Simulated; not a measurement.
# GeBaBiH, HSE06 with spin-orbit coupling: a self-consistent calculation at fixed positions

Program: an electronic-structure code (development build), plane waves with its own PAW datasets. The cell is a known structure type with other elements put in, at an estimated volume. It was generated, and needn't be a real material.

## Input

Lengths are in Å, energies in eV and positions fractional. Keys for the starting density, mixing and convergence are left out.

```yaml
crystal:
  lattice:
    - [2.296264, 3.977245, 0.0]
    - [-2.296264, 3.977245, 0.0]
    - [0.0, 0.0, 5.498552]
  atoms:
    - { symbol: Ge, position: [0.3333, 0.3334, 0.4437] }
    - { symbol: Ba, position: [0.0, 0.0, 0.0] }
    - { symbol: Bi, position: [0.6667, 0.6666, 0.5432] }
    - { symbol: H, position: [0.6667, 0.6666, 0.873] }
kpoints:
  mp_grid: { grid: [3, 3, 2], shift: [0, 0, 0] }
magnetization:
  noncollinear: true
  spin_orbit: true
scf:
  occupations: { method: fermi_dirac }
hamiltonian:
  pseudopotentials: { kind: paw_fr }
  xc: hse06
basis:
  ecutwfc: 420
```

## Result

The hybrid ran on the mesh above. Its free energy and density were then corrected to a 5×5×4 mesh, by adding the change that a PBE run showed between the two meshes.

- Free energy: -22676.7154 eV per cell, -5669.1789 eV per atom (its zero depends on the PAW datasets)
- Valence electrons: 40
- k-points at the start of the run: 8
- Spin: spinor wavefunctions, with every site's spin moment under 0.01 μB

Electrons near each atom are the smooth valence density's integral over a sphere (radii in Å: Ge 1.40, Ba 1.40, Bi 1.40, H 0.66). The spheres may overlap, only waves up to 11 Å⁻¹ are summed, and the values aren't ionic charges.

| Atom | Electrons |
|---|---|
| Ge 1 | 12.89 |
| Ba 2 | 7.36 |
| Bi 3 | 13.10 |
| H 4 | 0.68 |

Long-wave Fourier components of the smooth valence density, as its integral over the cell times exp(-iG·r), in electrons:

| h k l | d, Å | Re | Im |
|---|---|---|---|
| 0 0 1 | 5.499 | -15.7 | -0.42 |
| 0 1 0 | 3.977 | -5.98 | -0.16 |
| 1 0 0 | 3.977 | -5.96 | -0.16 |
| 1 1 0 | 3.977 | -5.96 | 0.16 |
| 0 1 1 | 3.223 | 6.96 | 1.91 |
| 0 1 -1 | 3.223 | 17.8 | 1.17 |
| 1 1 1 | 3.223 | 17.8 | -1.17 |
| 1 1 -1 | 3.223 | 6.94 | -1.91 |
| 1 0 1 | 3.223 | 6.94 | 1.91 |
| 1 0 -1 | 3.223 | 17.8 | 1.17 |
| 0 0 2 | 2.749 | 15.9 | 2.78 |
| 1 2 0 | 2.296 | 16.0 | 0.00 |
| 1 -1 0 | 2.296 | 16.0 | 0.00 |
| 2 1 0 | 2.296 | 16.0 | 0.00 |

This state isn't known to be the ground state.
